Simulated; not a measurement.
# O2Cl2Ti2, PBEsol +U: a self-consistent calculation at fixed positions

Program: an electronic-structure code (development build), plane waves with its own PAW datasets. The cell is strained, with displaced atoms. It was generated, and needn't be a real material.

## Input

Lengths are in Å, energies in eV and positions fractional. Keys for the starting density, mixing and convergence are left out.

```yaml
crystal:
  lattice:
    - [3.77885, 0.025351, -0.038881]
    - [0.022505, 3.386784, -0.026809]
    - [-0.082619, -0.06417, 8.059892]
  atoms:
    - { symbol: O, position: [0.706877, 0.731448, 0.940212], spin: 0.0 }
    - { symbol: O, position: [0.241323, 0.26335, 0.058375], spin: 0.0 }
    - { symbol: Cl, position: [0.281843, 0.261171, 0.661873], spin: 0.0 }
    - { symbol: Cl, position: [0.789693, 0.703096, 0.324863], spin: 0.0 }
    - { symbol: Ti, position: [0.184768, 0.759643, 0.87179], spin: 1.0 }
    - { symbol: Ti, position: [0.755267, 0.262846, 0.138908], spin: -1.0 }
kpoints:
  mp_grid: { grid: [5, 5, 3], shift: [0.5, 0.5, 0.0] }
magnetization:
  spin_polarized: true
scf:
  occupations: { method: fermi_dirac }
hamiltonian:
  pseudopotentials: { kind: paw }
  xc: pbesol
  hubbard:
    projectors: all-electron-ortho-atomic
    sites: [{ species: Ti, l: d, u_eff: 4.9 }]
    double_counting: amf
basis:
  ecutwfc: 420
```

## Result

- Free energy: -8201.4546 eV per cell, -1366.9091 eV per atom (its zero depends on the PAW datasets)
- Energy extrapolated to zero smearing: -8201.4546 eV per cell
- Valence electrons: 50
- k-points at the start of the run: 38
- Spin: collinear
- Total spin moment of the cell: about 0.0 μB

Electrons near each atom are the smooth valence density's integral over a sphere (radii in Å: O 0.95, Cl 1.28, Ti 1.40). The spheres may overlap, only waves up to 11 Å⁻¹ are summed, and the values aren't ionic charges. The spin moments are the program's own, from other spheres that don't overlap.

| Atom | Electrons | Spin moment, μB |
|---|---|---|
| O 1 | 5.71 | 0.01 |
| O 2 | 5.70 | 0.00 |
| Cl 3 | 6.25 | 0.04 |
| Cl 4 | 6.38 | -0.04 |
| Ti 5 | 11.21 | 0.57 |
| Ti 6 | 11.41 | -0.58 |

Long-wave Fourier components of the smooth valence density, as its integral over the cell times exp(-iG·r), in electrons:

| h k l | d, Å | Re | Im |
|---|---|---|---|
| 0 0 1 | 8.058 | 19.2 | -0.66 |
| 0 0 2 | 4.029 | 0.80 | -0.30 |
| 1 0 0 | 3.778 | 2.79 | 0.49 |
| 1 0 -1 | 3.448 | -13.7 | 0.35 |
| 1 0 1 | 3.394 | 16.2 | 0.10 |
| 0 1 0 | 3.386 | -2.66 | -0.19 |
| 0 1 -1 | 3.139 | 7.67 | -0.81 |
| 0 1 1 | 3.104 | -8.27 | 2.18 |
| 1 0 -2 | 2.784 | -3.19 | -4.22 |
| 1 0 2 | 2.728 | 1.31 | 1.12 |
| 0 0 3 | 2.686 | -1.17 | 1.90 |
| 0 1 -2 | 2.612 | 22.9 | 0.15 |
| 0 1 2 | 2.572 | -22.3 | 0.78 |
| 1 1 0 | 2.538 | -0.59 | 0.59 |

This state isn't known to be the ground state.
